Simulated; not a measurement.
# Cl2O6B2, a composed functional: a self-consistent calculation at fixed positions

Program: an electronic-structure code (development build), plane waves with its own PAW datasets. The cell is a known structure type with other elements put in, at an estimated volume. It was generated, and needn't be a real material.

## Input

Lengths are in Å, energies in eV and positions fractional. Keys for the starting density, mixing and convergence are left out.

```yaml
crystal:
  lattice:
    - [2.463548, 4.266986, 0.0]
    - [-2.463548, 4.266986, 0.0]
    - [-2.463548, 1.422325, 5.416969]
  atoms:
    - { symbol: Cl, position: [0.0, 0.0, 0.0] }
    - { symbol: Cl, position: [0.5, 0.0, 0.5] }
    - { symbol: O, position: [0.9713, 0.7787, 0.75] }
    - { symbol: O, position: [0.25, 0.2213, 0.75] }
    - { symbol: O, position: [0.5287, 0.5, 0.75] }
    - { symbol: O, position: [0.0287, 0.2213, 0.25] }
    - { symbol: O, position: [0.75, 0.7787, 0.25] }
    - { symbol: O, position: [0.4713, 0.5, 0.25] }
    - { symbol: B, position: [0.25, 0.5, 0.75] }
    - { symbol: B, position: [0.75, 0.5, 0.25] }
kpoints:
  mp_grid: { grid: [4, 5, 4], shift: [0.0, 0.0, 0.5] }
magnetization:
  spin_polarized: false
scf:
  occupations: { method: gaussian, width: 0.0153 }
  lower_state_search: "off"
hamiltonian:
  pseudopotentials: { kind: paw }
  xc:
    exchange: { pbe: { weight: 1.0, kappa: 1.278, mu: 0.1761 } }
    correlation: lyp
basis:
  ecutwfc: 420
```

## Result

- Free energy: -5838.8499 eV per cell, -583.8850 eV per atom (its zero depends on the PAW datasets)
- Energy extrapolated to zero smearing: -5838.8496 eV per cell
- Valence electrons: 56
- k-points at the start of the run: 40
- Spin: not polarised

Electrons near each atom are the smooth valence density's integral over a sphere (radii in Å: Cl 1.28, O 0.95, B 1.15). The spheres may overlap, only waves up to 11 Å⁻¹ are summed, and the values aren't ionic charges.

| Atom | Electrons |
|---|---|
| Cl 1 | 5.84 |
| Cl 2 | 5.84 |
| O 3 | 5.67 |
| O 4 | 5.67 |
| O 5 | 5.67 |
| O 6 | 5.67 |
| O 7 | 5.67 |
| O 8 | 5.67 |
| B 9 | 5.32 |
| B 10 | 5.32 |

Long-wave Fourier components of the smooth valence density, as its integral over the cell times exp(-iG·r), in electrons:

| h k l | d, Å | Re | Im |
|---|---|---|---|
| 0 1 0 | 3.778 | -1.02 | 0.00 |
| 1 0 -1 | 3.778 | -1.02 | 0.00 |
| 1 1 1 | 3.778 | -1.02 | 0.00 |
| 0 1 2 | 2.942 | 14.2 | 0.00 |
| 1 0 1 | 2.942 | 14.2 | 0.00 |
| 1 1 -1 | 2.942 | 14.2 | 0.00 |
| 0 0 2 | 2.708 | -21.0 | 0.00 |
| 1 -1 -1 | 2.463 | -3.52 | 0.00 |
| 1 2 1 | 2.463 | -3.51 | 0.00 |
| 2 1 0 | 2.463 | -3.51 | 0.00 |
| 1 -1 0 | 2.243 | 16.0 | 0.00 |
| 1 -1 -2 | 2.243 | -16.0 | 0.00 |
| 1 2 0 | 2.243 | -16.0 | 0.00 |
| 1 2 2 | 2.243 | 16.0 | 0.00 |

This state isn't known to be the ground state.
